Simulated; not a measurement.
# Hg2Cs4Se4, PBE: a self-consistent calculation at fixed positions

Program: an electronic-structure code (development build), plane waves with its own PAW datasets. The cell matches entry 4349600 of the Crystallography Open Database, at 1.025 times its volume per atom.

## Input

Lengths are in Å, energies in eV and positions fractional. Keys for the starting density, mixing and convergence are left out.

```yaml
crystal:
  lattice:
    - [8.253147, 0.0, 0.0]
    - [0.0, 10.416335, 0.0]
    - [0.0, 0.0, 4.750483]
  atoms:
    - { symbol: Hg, position: [0.5, 0.5, 0.0] }
    - { symbol: Hg, position: [0.0, 0.0, 0.0] }
    - { symbol: Cs, position: [0.39222, 0.83311, 0.5] }
    - { symbol: Cs, position: [0.60778, 0.16689, 0.5] }
    - { symbol: Cs, position: [0.89222, 0.66689, 0.5] }
    - { symbol: Cs, position: [0.10778, 0.33311, 0.5] }
    - { symbol: Se, position: [0.23025, 0.59445, 0.0] }
    - { symbol: Se, position: [0.76975, 0.40555, 0.0] }
    - { symbol: Se, position: [0.73025, 0.90555, 0.0] }
    - { symbol: Se, position: [0.26975, 0.09445, 0.0] }
kpoints:
  mp_grid: { grid: [2, 2, 4], shift: [0.5, 0.5, 0.0] }
magnetization:
  spin_polarized: false
scf:
  occupations: { method: fermi_dirac, width: 0.0685 }
  lower_state_search: "off"
hamiltonian:
  pseudopotentials: { kind: paw }
  xc: pbe
basis:
  ecutwfc: 420
```

## Result

- Free energy: -72195.1783 eV per cell, -7219.5178 eV per atom (its zero depends on the PAW datasets)
- Energy extrapolated to zero smearing: -72195.1783 eV per cell
- Valence electrons: 140
- k-points at the start of the run: 3
- Spin: not polarised

Electrons near each atom are the smooth valence density's integral over a sphere (radii in Å: Hg 1.40, Cs 1.40, Se 1.40). The spheres may overlap, only waves up to 11 Å⁻¹ are summed, and the values aren't ionic charges.

| Atom | Electrons |
|---|---|
| Hg 1 | 18.67 |
| Hg 2 | 18.67 |
| Cs 3 | 6.71 |
| Cs 4 | 6.71 |
| Cs 5 | 6.71 |
| Cs 6 | 6.71 |
| Se 7 | 15.03 |
| Se 8 | 15.03 |
| Se 9 | 15.03 |
| Se 10 | 15.03 |

Long-wave Fourier components of the smooth valence density, as its integral over the cell times exp(-iG·r), in electrons:

| h k l | d, Å | Re | Im |
|---|---|---|---|
| 1 1 0 | 6.469 | 18.9 | 0.00 |
| 1 -1 0 | 6.469 | 18.9 | 0.00 |
| 0 2 0 | 5.208 | 42.8 | 0.00 |
| 0 0 1 | 4.750 | 65.0 | 0.00 |
| 1 2 0 | 4.404 | -37.9 | 0.00 |
| 1 -2 0 | 4.404 | 37.9 | 0.00 |
| 2 0 0 | 4.127 | -16.0 | 0.00 |
| 2 1 0 | 3.837 | -8.45 | 0.00 |
| 2 -1 0 | 3.837 | 8.45 | 0.00 |
| 1 1 1 | 3.829 | 31.3 | 0.00 |
| 1 1 -1 | 3.829 | 31.3 | 0.00 |
| 1 -1 1 | 3.829 | 31.3 | 0.00 |
| 1 -1 -1 | 3.829 | 31.3 | 0.00 |
| 0 2 1 | 3.510 | 53.7 | 0.00 |

This state isn't known to be the ground state.
